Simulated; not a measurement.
# BSn3La, a composed functional: a self-consistent calculation at fixed positions

Program: an electronic-structure code (development build), plane waves with its own PAW datasets. The cell is a known structure type with other elements put in, at an estimated volume. It was generated, and needn't be a real material.

## Input

Lengths are in Å, energies in eV and positions fractional. Keys for the starting density, mixing and convergence are left out.

```yaml
crystal:
  lattice:
    - [4.789079, 0.0, 0.0]
    - [0.0, 4.789079, 0.0]
    - [0.0, 0.0, 4.789079]
  atoms:
    - { symbol: B, position: [0.5, 0.5, 0.5] }
    - { symbol: Sn, position: [0.0, 0.5, 0.5] }
    - { symbol: Sn, position: [0.5, 0.0, 0.5] }
    - { symbol: Sn, position: [0.5, 0.5, 0.0] }
    - { symbol: La, position: [0.0, 0.0, 0.0] }
kpoints:
  mp_grid: { grid: [2, 2, 2], shift: [0, 0, 0] }
magnetization:
  spin_polarized: false
scf:
  occupations: { method: fermi_dirac }
hamiltonian:
  pseudopotentials: { kind: paw }
  xc:
    exchange: pbe
    correlation: pbe
    exx: { coeff: 0.2, omega: 0.327 }
basis:
  ecutwfc: 420
```

## Result

The hybrid ran on the mesh above. Its free energy and density were then corrected to a 4×4×4 mesh, by adding the change that a PBE run showed between the two meshes.

- Free energy: -24490.7630 eV per cell, -4898.1526 eV per atom (its zero depends on the PAW datasets)
- Valence electrons: 56
- k-points at the start of the run: 4
- Spin: not polarised

Electrons near each atom are the smooth valence density's integral over a sphere (radii in Å: B 1.15, Sn 1.40, La 1.40). The spheres may overlap, only waves up to 11 Å⁻¹ are summed, and the values aren't ionic charges.

| Atom | Electrons |
|---|---|
| B 1 | 2.73 |
| Sn 2 | 12.35 |
| Sn 3 | 12.35 |
| Sn 4 | 12.35 |
| La 5 | 8.23 |

Long-wave Fourier components of the smooth valence density, as its integral over the cell times exp(-iG·r), in electrons:

| h k l | d, Å | Re | Im |
|---|---|---|---|
| 0 0 1 | 4.789 | -6.19 | 0.00 |
| 0 1 0 | 4.789 | -6.19 | 0.00 |
| 1 0 0 | 4.789 | -6.19 | 0.00 |
| 0 1 1 | 3.386 | -2.60 | 0.00 |
| 0 1 -1 | 3.386 | -2.60 | 0.00 |
| 1 0 1 | 3.386 | -2.60 | 0.00 |
| 1 0 -1 | 3.386 | -2.60 | 0.00 |
| 1 1 0 | 3.386 | -2.60 | 0.00 |
| 1 -1 0 | 3.386 | -2.60 | 0.00 |
| 1 1 1 | 2.765 | 24.8 | 0.00 |
| 1 1 -1 | 2.765 | 24.8 | 0.00 |
| 1 -1 1 | 2.765 | 24.8 | 0.00 |
| 1 -1 -1 | 2.765 | 24.8 | 0.00 |
| 0 0 2 | 2.394 | 22.8 | 0.00 |

This state isn't known to be the ground state.
